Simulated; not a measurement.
# Ho2Sb4, PBE: a self-consistent calculation at fixed positions

Program: an electronic-structure code (development build), plane waves with its own PAW datasets. The cell is a known structure type with other elements put in, then strained and with its atoms displaced. It was generated, and needn't be a real material.

## Input

Lengths are in Å, energies in eV and positions fractional. Keys for the starting density, mixing and convergence are left out.

```yaml
crystal:
  lattice:
    - [5.026854, -0.026095, 0.067158]
    - [-0.021961, 4.250807, 0.035741]
    - [-1.714569, 0.085326, 9.170867]
  atoms:
    - { symbol: Ho, position: [0.415951, 0.278265, 0.286177] }
    - { symbol: Ho, position: [0.559136, 0.750226, 0.700062] }
    - { symbol: Sb, position: [0.827519, 0.229521, 0.030726] }
    - { symbol: Sb, position: [0.145494, 0.734692, 0.966583] }
    - { symbol: Sb, position: [0.050726, 0.270532, 0.603747] }
    - { symbol: Sb, position: [0.944081, 0.759968, 0.384958] }
kpoints:
  mp_grid: { grid: [4, 4, 2], shift: [0.0, 0.0, 0.5] }
magnetization:
  spin_polarized: false
scf:
  occupations: { method: fermi_dirac }
  lower_state_search: "off"
hamiltonian:
  pseudopotentials: { kind: paw }
  xc: pbe
basis:
  ecutwfc: 420
```

## Result

- Free energy: -48575.3271 eV per cell, -8095.8878 eV per atom (its zero depends on the PAW datasets)
- Energy extrapolated to zero smearing: -48574.6132 eV per cell
- Valence electrons: 102
- k-points at the start of the run: 16
- Spin: not polarised

Electrons near each atom are the smooth valence density's integral over a sphere (radii in Å: Ho 1.40, Sb 1.40). The spheres may overlap, only waves up to 11 Å⁻¹ are summed, and the values aren't ionic charges.

| Atom | Electrons |
|---|---|
| Ho 1 | 18.85 |
| Ho 2 | 18.84 |
| Sb 3 | 13.10 |
| Sb 4 | 13.10 |
| Sb 5 | 13.09 |
| Sb 6 | 13.08 |

Long-wave Fourier components of the smooth valence density, as its integral over the cell times exp(-iG·r), in electrons:

| h k l | d, Å | Re | Im |
|---|---|---|---|
| 0 0 1 | 9.192 | -4.72 | -0.99 |
| 1 0 0 | 4.954 | 4.61 | -0.98 |
| 1 0 -1 | 4.709 | 8.82 | 1.86 |
| 0 0 2 | 4.596 | -2.94 | -1.82 |
| 0 1 0 | 4.250 | -3.26 | 0.36 |
| 1 0 1 | 4.080 | -1.88 | 0.14 |
| 0 1 1 | 3.883 | -19.2 | 0.04 |
| 0 1 -1 | 3.833 | 22.1 | -1.90 |
| 1 0 -2 | 3.698 | 30.6 | -0.47 |
| 1 -1 0 | 3.237 | 4.22 | 3.50 |
| 1 1 0 | 3.214 | -1.07 | 3.79 |
| 1 -1 -1 | 3.180 | 8.98 | 3.57 |
| 0 1 2 | 3.147 | -8.67 | -0.48 |
| 1 1 -1 | 3.131 | -11.2 | 5.13 |

This state isn't known to be the ground state.
